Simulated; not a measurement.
# Ti2Cl2O2, HSE06: a self-consistent calculation at fixed positions

Program: an electronic-structure code (development build), plane waves with its own PAW datasets. The cell is strained, with displaced atoms. It was generated, and needn't be a real material.

## Input

Lengths are in Å, energies in eV and positions fractional. Keys for the starting density, mixing and convergence are left out.

```yaml
crystal:
  lattice:
    - [3.908434, -0.01089, -0.064199]
    - [-0.009712, 3.345162, -0.059613]
    - [-0.13602, -0.141625, 7.867212]
  atoms:
    - { symbol: Ti, position: [0.989173, 0.486373, 0.130904], spin: 1.0 }
    - { symbol: Ti, position: [0.494101, 0.982725, 0.87917], spin: 1.0 }
    - { symbol: Cl, position: [0.008114, 0.98888, 0.329873] }
    - { symbol: Cl, position: [0.505944, 0.525455, 0.658221] }
    - { symbol: O, position: [0.994791, 0.987896, 0.924443] }
    - { symbol: O, position: [0.519002, 0.48998, 0.054888] }
kpoints:
  mp_grid: { grid: [5, 5, 3], shift: [0, 0, 0] }
magnetization:
  spin_polarized: true
scf:
  occupations: { method: methfessel_paxton, width: 0.0126 }
hamiltonian:
  pseudopotentials: { kind: paw }
  xc: hse06
basis:
  ecutwfc: 420
```

## Result

- Free energy: -8302.5417 eV per cell, -1383.7569 eV per atom (its zero depends on the PAW datasets)
- Energy extrapolated to zero smearing: -8302.5417 eV per cell
- Valence electrons: 50
- k-points at the start of the run: 38
- Spin: collinear
- Total spin moment of the cell: about 2.0 μB

Electrons near each atom are the smooth valence density's integral over a sphere (radii in Å: Ti 1.40, Cl 1.28, O 0.95). The spheres may overlap, only waves up to 11 Å⁻¹ are summed, and the values aren't ionic charges. The spin moments are the program's own, from other spheres that don't overlap.

| Atom | Electrons | Spin moment, μB |
|---|---|---|
| Ti 1 | 11.19 | 0.68 |
| Ti 2 | 11.23 | 0.69 |
| Cl 3 | 6.37 | 0.01 |
| Cl 4 | 6.32 | 0.01 |
| O 5 | 5.76 | -0.01 |
| O 6 | 5.78 | -0.01 |

Long-wave Fourier components of the smooth valence density, as its integral over the cell times exp(-iG·r), in electrons:

| h k l | d, Å | Re | Im |
|---|---|---|---|
| 0 0 1 | 7.860 | 19.3 | 0.04 |
| 0 0 2 | 3.930 | 2.30 | 0.53 |
| 1 0 0 | 3.907 | 0.03 | 1.03 |
| 1 0 -1 | 3.547 | -0.72 | 15.8 |
| 1 0 1 | 3.452 | 0.13 | -13.7 |
| 0 1 0 | 3.344 | 0.02 | 1.21 |
| 0 1 -1 | 3.117 | 1.88 | -7.96 |
| 0 1 1 | 3.038 | -1.22 | 7.41 |
| 1 0 -2 | 2.819 | -3.31 | 2.35 |
| 1 0 2 | 2.725 | -0.91 | -1.52 |
| 0 0 3 | 2.620 | -0.85 | 2.08 |
| 0 1 -2 | 2.593 | 1.06 | -23.5 |
| 1 -1 0 | 2.549 | 0.66 | -0.33 |
| 1 1 0 | 2.532 | 0.77 | -2.17 |

This state isn't known to be the ground state. A hybrid can settle in a wrong state on a partly filled d or f shell, so these values are doubtful.
